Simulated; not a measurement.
# Cd2Au2S4Cs2, PBE: a self-consistent calculation at fixed positions

Program: an electronic-structure code (development build), plane waves with its own PAW datasets. The cell is disordered. It was generated, and needn't be a real material.

## Input

Lengths are in Å, energies in eV and positions fractional. Keys for the starting density, mixing and convergence are left out.

```yaml
crystal:
  lattice:
    - [7.135493, 0.934343, 0.644288]
    - [0.265304, 7.250146, -0.157621]
    - [0.619401, 1.069947, 6.174531]
  atoms:
    - { symbol: Cd, position: [0.586427, 0.274769, 0.861981] }
    - { symbol: Cd, position: [0.225275, 0.449457, 0.488394] }
    - { symbol: Au, position: [0.804735, 0.911187, 0.52558] }
    - { symbol: Au, position: [0.420925, 0.689438, 0.094352] }
    - { symbol: S, position: [0.863857, 0.551169, 0.750712] }
    - { symbol: S, position: [0.294377, 0.128236, 0.153426] }
    - { symbol: S, position: [0.515466, 0.907445, 0.349009] }
    - { symbol: S, position: [0.383815, 0.691258, 0.673865] }
    - { symbol: Cs, position: [0.799045, 0.397681, 0.295069] }
    - { symbol: Cs, position: [0.988108, 0.916033, 0.96958] }
kpoints:
  mp_grid: { grid: [3, 3, 3], shift: [0.0, 0.5, 0.5] }
magnetization:
  spin_polarized: false
scf:
  occupations: { method: fermi_dirac }
  lower_state_search: "off"
hamiltonian:
  pseudopotentials: { kind: paw }
  xc: pbe
basis:
  ecutwfc: 420
```

## Result

- Free energy: -57757.3960 eV per cell, -5775.7396 eV per atom (its zero depends on the PAW datasets)
- Energy extrapolated to zero smearing: -57757.3307 eV per cell
- Valence electrons: 120
- k-points at the start of the run: 14
- Spin: not polarised

Electrons near each atom are the smooth valence density's integral over a sphere (radii in Å: Cd 1.40, Au 1.40, S 1.32, Cs 1.40). The spheres may overlap, only waves up to 11 Å⁻¹ are summed, and the values aren't ionic charges.

| Atom | Electrons |
|---|---|
| Cd 1 | 18.53 |
| Cd 2 | 18.52 |
| Au 3 | 17.70 |
| Au 4 | 17.67 |
| S 5 | 5.10 |
| S 6 | 5.08 |
| S 7 | 5.09 |
| S 8 | 5.07 |
| Cs 9 | 6.70 |
| Cs 10 | 6.71 |

Long-wave Fourier components of the smooth valence density, as its integral over the cell times exp(-iG·r), in electrons:

| h k l | d, Å | Re | Im |
|---|---|---|---|
| 0 1 0 | 7.105 | -10.5 | 6.34 |
| 1 0 0 | 7.003 | -19.9 | 2.69 |
| 0 0 1 | 6.115 | -6.54 | 1.96 |
| 1 1 0 | 5.367 | 11.2 | 23.0 |
| 1 0 1 | 5.101 | -33.7 | 0.31 |
| 0 1 1 | 4.944 | 12.2 | -4.33 |
| 1 -1 0 | 4.679 | 2.85 | 19.2 |
| 1 1 1 | 4.607 | 8.20 | -17.7 |
| 0 1 -1 | 4.377 | -7.15 | -1.73 |
| 1 0 -1 | 4.232 | -6.80 | -1.59 |
| 1 -1 1 | 3.797 | 5.68 | -26.9 |
| 1 -1 -1 | 3.640 | -25.8 | -26.5 |
| 1 1 -1 | 3.632 | 44.2 | -27.5 |
| 0 2 0 | 3.553 | -1.22 | 18.8 |

This state isn't known to be the ground state.
